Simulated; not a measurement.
# Fe4C4O12, PBE +U: a self-consistent calculation at fixed positions

Program: an electronic-structure code (development build), plane waves with its own PAW datasets. The cell matches entry 9015962 of the Crystallography Open Database, at 0.988 times its volume per atom.

## Input

Lengths are in Å, energies in eV and positions fractional. Keys for the starting density, mixing and convergence are left out.

```yaml
crystal:
  lattice:
    - [2.17334545, 1.25478329, 4.20326205]
    - [-2.17334545, 1.25478329, 4.20326205]
    - [0.0, -5.01913314, 8.4065241]
  atoms:
    - { symbol: Fe, position: [0.0, 0.0, 0.0] }
    - { symbol: Fe, position: [0.0, 0.0, 0.5] }
    - { symbol: Fe, position: [0.5, 0.5, 0.25] }
    - { symbol: Fe, position: [0.5, 0.5, 0.75] }
    - { symbol: C, position: [0.25, 0.25, 0.125] }
    - { symbol: C, position: [0.25, 0.25, 0.625] }
    - { symbol: C, position: [0.75, 0.75, 0.375] }
    - { symbol: C, position: [0.75, 0.75, 0.875] }
    - { symbol: O, position: [0.5383, 0.9617, 0.125] }
    - { symbol: O, position: [0.5383, 0.9617, 0.625] }
    - { symbol: O, position: [0.25, 0.5383, 0.48085] }
    - { symbol: O, position: [0.25, 0.5383, 0.98085] }
    - { symbol: O, position: [0.9617, 0.25, 0.26915] }
    - { symbol: O, position: [0.9617, 0.25, 0.76915] }
    - { symbol: O, position: [0.4617, 0.0383, 0.375] }
    - { symbol: O, position: [0.4617, 0.0383, 0.875] }
    - { symbol: O, position: [0.75, 0.4617, 0.01915] }
    - { symbol: O, position: [0.75, 0.4617, 0.51915] }
    - { symbol: O, position: [0.0383, 0.75, 0.23085] }
    - { symbol: O, position: [0.0383, 0.75, 0.73085] }
kpoints:
  mp_grid: { grid: [5, 5, 3], shift: [0.0, 0.0, 0.0] }
magnetization:
  spin_polarized: true
scf:
  occupations: { method: fermi_dirac }
hamiltonian:
  pseudopotentials: { kind: paw }
  xc: pbe
  hubbard:
    projectors: all-electron-ortho-atomic
    sites: [{ species: Fe, l: d, u: 3.76, j: 0.71 }]
basis:
  ecutwfc: 420
```

## Result

- Free energy: -25716.3215 eV per cell, -1285.8161 eV per atom (its zero depends on the PAW datasets)
- Energy extrapolated to zero smearing: -25716.3215 eV per cell
- Valence electrons: 152
- k-points at the start of the run: 38 (the crystal's symmetry wasn't imposed)
- Spin: collinear
- Total spin moment of the cell: about 0.0 μB

Electrons near each atom are the smooth valence density's integral over a sphere (radii in Å: Fe 1.40, C 1.06, O 0.95). The spheres may overlap, only waves up to 11 Å⁻¹ are summed, and the values aren't ionic charges. The spin moments are the program's own, from other spheres that don't overlap.

| Atom | Electrons | Spin moment, μB |
|---|---|---|
| Fe 1 | 17.46 | 0.03 |
| Fe 2 | 17.46 | 0.03 |
| Fe 3 | 17.46 | -0.03 |
| Fe 4 | 17.46 | -0.03 |
| C 5 | 6.43 | 0.00 |
| C 6 | 6.43 | 0.00 |
| C 7 | 6.43 | 0.00 |
| C 8 | 6.43 | 0.00 |
| O 9 | 6.17 | 0.00 |
| O 10 | 6.17 | 0.00 |
| O 11 | 6.17 | 0.00 |
| O 12 | 6.17 | 0.00 |
| O 13 | 6.17 | 0.00 |
| O 14 | 6.17 | 0.00 |
| O 15 | 6.17 | 0.00 |
| O 16 | 6.17 | 0.00 |
| O 17 | 6.17 | 0.00 |
| O 18 | 6.17 | 0.00 |
| O 19 | 6.17 | 0.00 |
| O 20 | 6.17 | 0.00 |

Long-wave Fourier components of the smooth valence density, as its integral over the cell times exp(-iG·r), in electrons:

| h k l | d, Å | Re | Im |
|---|---|---|---|
| 1 1 0 | 3.232 | 29.1 | 0.00 |
| 0 1 2 | 3.232 | 29.1 | 0.00 |
| 1 0 2 | 3.232 | 29.1 | 0.00 |
| 1 1 4 | 2.417 | 53.9 | 0.00 |
| 1 2 2 | 2.417 | 53.9 | 0.00 |
| 2 1 2 | 2.417 | 53.9 | 0.00 |
| 0 1 -2 | 2.173 | 23.4 | 0.00 |
| 1 0 -2 | 2.173 | 23.4 | 0.00 |
| 1 -1 0 | 2.173 | 23.4 | 0.00 |
| 2 2 4 | 2.102 | -8.64 | 0.00 |
| 1 2 0 | 1.931 | -28.0 | 0.00 |
| 2 1 0 | 1.931 | 28.0 | 0.00 |
| 0 1 4 | 1.931 | -28.0 | 0.00 |
| 1 0 4 | 1.931 | 28.0 | 0.00 |

This state isn't known to be the ground state.
